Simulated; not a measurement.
# S6P2Rb2, RPBE: a self-consistent calculation at fixed positions

Program: an electronic-structure code (development build), plane waves with its own PAW datasets. The cell is a known structure type with other elements put in, at an estimated volume, with no exact symmetry. It was generated, and needn't be a real material.

## Input

Lengths are in Å, energies in eV and positions fractional. Keys for the starting density, mixing and convergence are left out.

```yaml
crystal:
  lattice:
    - [-0.00594761, 7.30318127, 0.01765551]
    - [4.19047755, -3.64346051, 4.74976749]
    - [4.17232995, 3.6366158, -4.73903769]
  atoms:
    - { symbol: S, position: [0.493317, 0.296814, 0.306282] }
    - { symbol: S, position: [0.489851, 0.692874, 0.695785] }
    - { symbol: P, position: [0.335309, 0.331893, 0.661161] }
    - { symbol: P, position: [0.658246, 0.657037, 0.338531] }
    - { symbol: Rb, position: [0.000672, 0.733668, 0.729027] }
    - { symbol: Rb, position: [0.008048, 0.270359, 0.262287] }
    - { symbol: S, position: [0.46412, 0.215899, 0.782516] }
    - { symbol: S, position: [0.97849, 0.221665, 0.770725] }
    - { symbol: S, position: [0.532675, 0.784383, 0.225969] }
    - { symbol: S, position: [0.006445, 0.771816, 0.235194] }
kpoints:
  mp_grid: { grid: [3, 3, 3], shift: [0.5, 0.5, 0.0] }
magnetization:
  spin_polarized: false
scf:
  occupations: { method: fermi_dirac }
  lower_state_search: "off"
hamiltonian:
  pseudopotentials: { kind: paw }
  xc: rpbe
basis:
  ecutwfc: 420
```

## Result

- Free energy: -13505.7075 eV per cell, -1350.5708 eV per atom (its zero depends on the PAW datasets)
- Energy extrapolated to zero smearing: -13505.7072 eV per cell
- Valence electrons: 64
- k-points at the start of the run: 14
- Spin: not polarised

Electrons near each atom are the smooth valence density's integral over a sphere (radii in Å: S 1.32, P 1.39, Rb 1.40). The spheres may overlap, only waves up to 11 Å⁻¹ are summed, and the values aren't ionic charges.

| Atom | Electrons |
|---|---|
| S 1 | 5.32 |
| S 2 | 5.31 |
| P 3 | 4.96 |
| P 4 | 5.03 |
| Rb 5 | 7.45 |
| Rb 6 | 7.45 |
| S 7 | 5.29 |
| S 8 | 5.33 |
| S 9 | 5.30 |
| S 10 | 5.39 |

Long-wave Fourier components of the smooth valence density, as the integral over the cell of the density times exp(-iG·r), in electrons:

| h k l | d, Å | Re | Im |
|---|---|---|---|
| 0 1 0 | 6.287 | -5.08 | -0.18 |
| 0 0 1 | 6.271 | -6.00 | -0.08 |
| 1 0 0 | 5.805 | 0.79 | -0.59 |
| 1 -1 1 | 5.778 | 0.68 | -0.14 |
| 1 -1 0 | 5.505 | 9.49 | 0.04 |
| 1 0 1 | 5.496 | 9.28 | 0.31 |
| 0 1 -1 | 4.753 | 1.71 | -0.81 |
| 0 1 1 | 4.181 | 3.96 | -0.33 |
| 2 -1 1 | 3.652 | 7.22 | -0.04 |
| 1 1 0 | 3.605 | -2.41 | 0.22 |
| 1 0 -1 | 3.601 | -1.89 | 0.13 |
| 1 -2 1 | 3.594 | -0.76 | 0.02 |
| 1 -1 2 | 3.586 | -0.30 | -0.06 |
| 1 1 1 | 3.393 | -6.43 | 0.78 |

This state isn't known to be the ground state.
